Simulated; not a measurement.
# Na4Gd4Se8, PBE: a self-consistent calculation at fixed positions

Program: an electronic-structure code (development build), plane waves with its own PAW datasets. The cell is a slab in vacuum. It was generated, and needn't be a real material.

## Input

Lengths are in Å, energies in eV and positions fractional. Keys for the starting density, mixing and convergence are left out.

```yaml
crystal:
  lattice:
    - [3.889146, 0.0, 0.0]
    - [1.930831, 3.366153, 0.0]
    - [0.0, 0.0, 41.111676]
  atoms:
    - { symbol: Na, position: [0.402004, 0.508681, 0.031015] }
    - { symbol: Na, position: [0.033801, 0.119597, 0.200558] }
    - { symbol: Na, position: [0.680534, 0.786943, 0.379502] }
    - { symbol: Na, position: [0.26659, 0.439617, 0.555253] }
    - { symbol: Gd, position: [0.743629, 0.823798, 0.113224] }
    - { symbol: Gd, position: [0.354376, 0.461055, 0.290067] }
    - { symbol: Gd, position: [0.97644, 0.164485, 0.46505] }
    - { symbol: Gd, position: [0.593866, 0.846882, 0.639119] }
    - { symbol: Se, position: [0.148184, 0.092964, 0.076674] }
    - { symbol: Se, position: [0.689569, 0.834587, 0.255497] }
    - { symbol: Se, position: [0.327216, 0.485324, 0.429236] }
    - { symbol: Se, position: [0.949706, 0.094864, 0.604958] }
    - { symbol: Se, position: [0.376461, 0.437964, 0.155049] }
    - { symbol: Se, position: [0.074869, 0.080776, 0.322316] }
    - { symbol: Se, position: [0.675901, 0.821627, 0.5024] }
    - { symbol: Se, position: [0.208373, 0.47753, 0.679408] }
kpoints:
  mp_grid: { grid: [5, 5, 1], shift: [0.5, 0.0, 0.0] }
magnetization:
  spin_polarized: false
scf:
  occupations: { method: fermi_dirac }
  lower_state_search: "off"
hamiltonian:
  pseudopotentials: { kind: paw }
  xc: pbe
basis:
  ecutwfc: 420
```

## Result

- Free energy: -87019.5405 eV per cell, -5438.7213 eV per atom (its zero depends on the PAW datasets)
- Energy extrapolated to zero smearing: -87018.0186 eV per cell
- Valence electrons: 236
- k-points at the start of the run: 13
- Spin: not polarised

Electrons near each atom are the smooth valence density's integral over a sphere (radii in Å: Na 1.40, Gd 1.40, Se 1.40). The spheres may overlap, only waves up to 11 Å⁻¹ are summed, and the values aren't ionic charges.

| Atom | Electrons |
|---|---|
| Na 1 | 8.26 |
| Na 2 | 8.24 |
| Na 3 | 8.21 |
| Na 4 | 8.22 |
| Gd 5 | 16.06 |
| Gd 6 | 16.28 |
| Gd 7 | 16.11 |
| Gd 8 | 16.13 |
| Se 9 | 15.29 |
| Se 10 | 15.25 |
| Se 11 | 15.25 |
| Se 12 | 15.31 |
| Se 13 | 15.16 |
| Se 14 | 15.32 |
| Se 15 | 15.22 |
| Se 16 | 15.01 |

Long-wave Fourier components of the smooth valence density, as the integral over the cell of the density times exp(-iG·r), in electrons:

| h k l | d, Å | Re | Im |
|---|---|---|---|
| 0 0 1 | 41.112 | -57.6 | -65.9 |
| 0 0 2 | 20.556 | 5.67 | -54.2 |
| 0 0 3 | 13.704 | 11.1 | -6.88 |
| 0 0 4 | 10.278 | -19.8 | -4.88 |
| 0 0 5 | 8.222 | -37.5 | -45.0 |
| 0 0 6 | 6.852 | 6.99 | 49.3 |
| 0 0 7 | 5.873 | 3.28 | -9.84 |
| 0 0 8 | 5.139 | -4.59 | -10.9 |
| 0 0 9 | 4.568 | -5.15 | 2.30 |
| 0 0 10 | 4.111 | 5.49 | 5.23 |
| 0 0 11 | 3.737 | -4.38 | 1.48 |
| 0 0 12 | 3.426 | 5.86 | -9.53 |
| 1 0 0 | 3.374 | 0.02 | -15.3 |
| 0 1 0 | 3.366 | 6.55 | 1.61 |

This state isn't known to be the ground state. Spin polarisation was switched off, and a magnetic state may lie much lower.
